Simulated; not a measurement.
# P4Zn4K4, a composed functional: a self-consistent calculation at fixed positions

Program: an electronic-structure code (development build), plane waves with its own PAW datasets. The cell is a slab in vacuum. It was generated, and needn't be a real material.

## Input

Lengths are in Å, energies in eV and positions fractional. Keys for the starting density, mixing and convergence are left out.

```yaml
crystal:
  lattice:
    - [4.056119, 0.0, 0.0]
    - [2.197431, -3.548815, 0.0]
    - [0.0, 0.0, 32.965492]
  atoms:
    - { symbol: P, position: [0.382957, 0.277777, 0.265101] }
    - { symbol: P, position: [0.336168, 0.200742, 0.580169] }
    - { symbol: P, position: [0.632939, 0.662562, 0.116082] }
    - { symbol: P, position: [0.700589, 0.502391, 0.423174] }
    - { symbol: Zn, position: [0.385637, 0.257171, 0.122299] }
    - { symbol: Zn, position: [0.399277, 0.21608, 0.426322] }
    - { symbol: Zn, position: [0.679895, 0.618145, 0.268663] }
    - { symbol: Zn, position: [0.740292, 0.458647, 0.573292] }
    - { symbol: K, position: [0.031427, 0.904226, 0.193652] }
    - { symbol: K, position: [0.048061, 0.828055, 0.497997] }
    - { symbol: K, position: [0.994088, 0.945912, 0.035722] }
    - { symbol: K, position: [0.956726, 0.956343, 0.343076] }
kpoints:
  mp_grid: { grid: [5, 5, 1], shift: [0.5, 0.0, 0.0] }
magnetization:
  spin_polarized: false
scf:
  occupations: { method: fermi_dirac, width: 0.0213 }
  lower_state_search: "off"
hamiltonian:
  pseudopotentials: { kind: paw }
  xc: { exchange: r2scan, correlation: pbesol }
basis:
  ecutwfc: 500
```

## Result

- Free energy: -22556.6014 eV per cell, -1879.7168 eV per atom (its zero depends on the PAW datasets)
- Energy extrapolated to zero smearing: -22556.5967 eV per cell
- Valence electrons: 104
- k-points at the start of the run: 13
- Spin: not polarised

Electrons near each atom are the smooth valence density's integral over a sphere (radii in Å: P 1.39, Zn 1.40, K 1.40). The spheres may overlap, only waves up to 11 Å⁻¹ are summed, and the values aren't ionic charges.

| Atom | Electrons |
|---|---|
| P 1 | 4.61 |
| P 2 | 4.57 |
| P 3 | 4.66 |
| P 4 | 4.69 |
| Zn 5 | 11.45 |
| Zn 6 | 11.48 |
| Zn 7 | 11.41 |
| Zn 8 | 11.47 |
| K 9 | 7.87 |
| K 10 | 7.85 |
| K 11 | 7.82 |
| K 12 | 7.85 |

Long-wave Fourier components of the smooth valence density, as its integral over the cell times exp(-iG·r), in electrons:

| h k l | d, Å | Re | Im |
|---|---|---|---|
| 0 0 1 | 32.965 | -21.8 | -46.3 |
| 0 0 2 | 16.483 | 10.8 | -14.3 |
| 0 0 3 | 10.989 | -11.3 | -0.08 |
| 0 0 4 | 8.241 | -2.48 | -12.1 |
| 0 0 5 | 6.593 | 2.65 | -2.46 |
| 0 0 6 | 5.494 | -21.8 | 8.23 |
| 0 0 7 | 4.709 | 27.5 | 4.24 |
| 0 0 8 | 4.121 | -1.84 | -4.59 |
| 0 0 9 | 3.663 | 7.57 | -15.5 |
| 1 1 0 | 3.593 | 3.60 | 5.12 |
| 1 1 1 | 3.572 | 8.13 | 6.17 |
| 1 1 -1 | 3.572 | -6.14 | 4.30 |
| 0 1 0 | 3.549 | 0.86 | -5.03 |
| 0 1 1 | 3.528 | 10.3 | -1.45 |

This state isn't known to be the ground state.
